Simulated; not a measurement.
# NaRhRb2F6, r2SCAN with spin-orbit coupling: a self-consistent calculation at fixed positions

Program: an electronic-structure code (development build), plane waves with its own PAW datasets. The cell is strained, with displaced atoms. It was generated, and needn't be a real material.

## Input

Lengths are in Å, energies in eV and positions fractional. Keys for the starting density, mixing and convergence are left out.

```yaml
crystal:
  lattice:
    - [0.01088, 4.285174, 4.287678]
    - [4.307954, -0.008026, 4.306585]
    - [4.291798, 4.287925, 0.00813]
  atoms:
    - { symbol: Na, position: [0.475367, 0.498502, 0.520894] }
    - { symbol: Rh, position: [0.98268, 0.033211, 0.982974] }
    - { symbol: Rb, position: [0.259038, 0.23362, 0.255726] }
    - { symbol: Rb, position: [0.72665, 0.756301, 0.740992] }
    - { symbol: F, position: [0.76347, 0.226163, 0.226538] }
    - { symbol: F, position: [0.218431, 0.748424, 0.271741] }
    - { symbol: F, position: [0.259497, 0.748368, 0.777033] }
    - { symbol: F, position: [0.772616, 0.246249, 0.733152] }
    - { symbol: F, position: [0.233597, 0.268634, 0.74021] }
    - { symbol: F, position: [0.762648, 0.772374, 0.231854] }
kpoints:
  mp_grid: { grid: [4, 4, 4], shift: [0.0, 0.5, 0.5] }
magnetization:
  noncollinear: true
  spin_orbit: true
scf:
  occupations: { method: fermi_dirac }
hamiltonian:
  pseudopotentials: { kind: paw_fr }
  xc: r2scan
basis:
  ecutwfc: 500
```

## Result

- Free energy: -19311.3561 eV per cell, -1931.1356 eV per atom (its zero depends on the PAW datasets)
- Energy extrapolated to zero smearing: -19311.3561 eV per cell
- Valence electrons: 86
- k-points at the start of the run: 32
- Spin: spinor wavefunctions, with every site's spin moment under 0.01 μB

Electrons near each atom are the smooth valence density's integral over a sphere (radii in Å: Na 1.40, Rh 1.40, Rb 1.40, F 0.96). The spheres may overlap, only waves up to 11 Å⁻¹ are summed, and the values aren't ionic charges.

| Atom | Electrons |
|---|---|
| Na 1 | 8.60 |
| Rh 2 | 16.28 |
| Rb 3 | 7.46 |
| Rb 4 | 7.47 |
| F 5 | 6.77 |
| F 6 | 6.69 |
| F 7 | 6.71 |
| F 8 | 6.73 |
| F 9 | 6.72 |
| F 10 | 6.70 |

Long-wave Fourier components of the smooth valence density, as its integral over the cell times exp(-iG·r), in electrons:

| h k l | d, Å | Re | Im |
|---|---|---|---|
| 0 1 0 | 4.973 | 7.81 | -2.73 |
| 1 1 1 | 4.961 | 11.4 | -0.10 |
| 0 0 1 | 4.949 | 6.25 | 2.51 |
| 1 0 0 | 4.944 | 8.31 | 0.19 |
| 0 1 1 | 4.294 | 21.5 | -4.09 |
| 1 1 0 | 4.293 | 21.2 | 1.16 |
| 1 0 1 | 4.290 | 20.9 | 2.38 |
| 1 2 1 | 3.046 | 15.1 | 0.60 |
| 0 1 -1 | 3.038 | 14.3 | 0.85 |
| 1 -1 0 | 3.037 | 14.1 | 7.53 |
| 1 1 2 | 3.033 | 15.2 | 2.02 |
| 2 1 1 | 3.031 | 14.4 | 2.32 |
| 1 0 -1 | 3.027 | 14.1 | 4.19 |
| 1 2 0 | 2.595 | 0.95 | -3.61 |

This state isn't known to be the ground state.
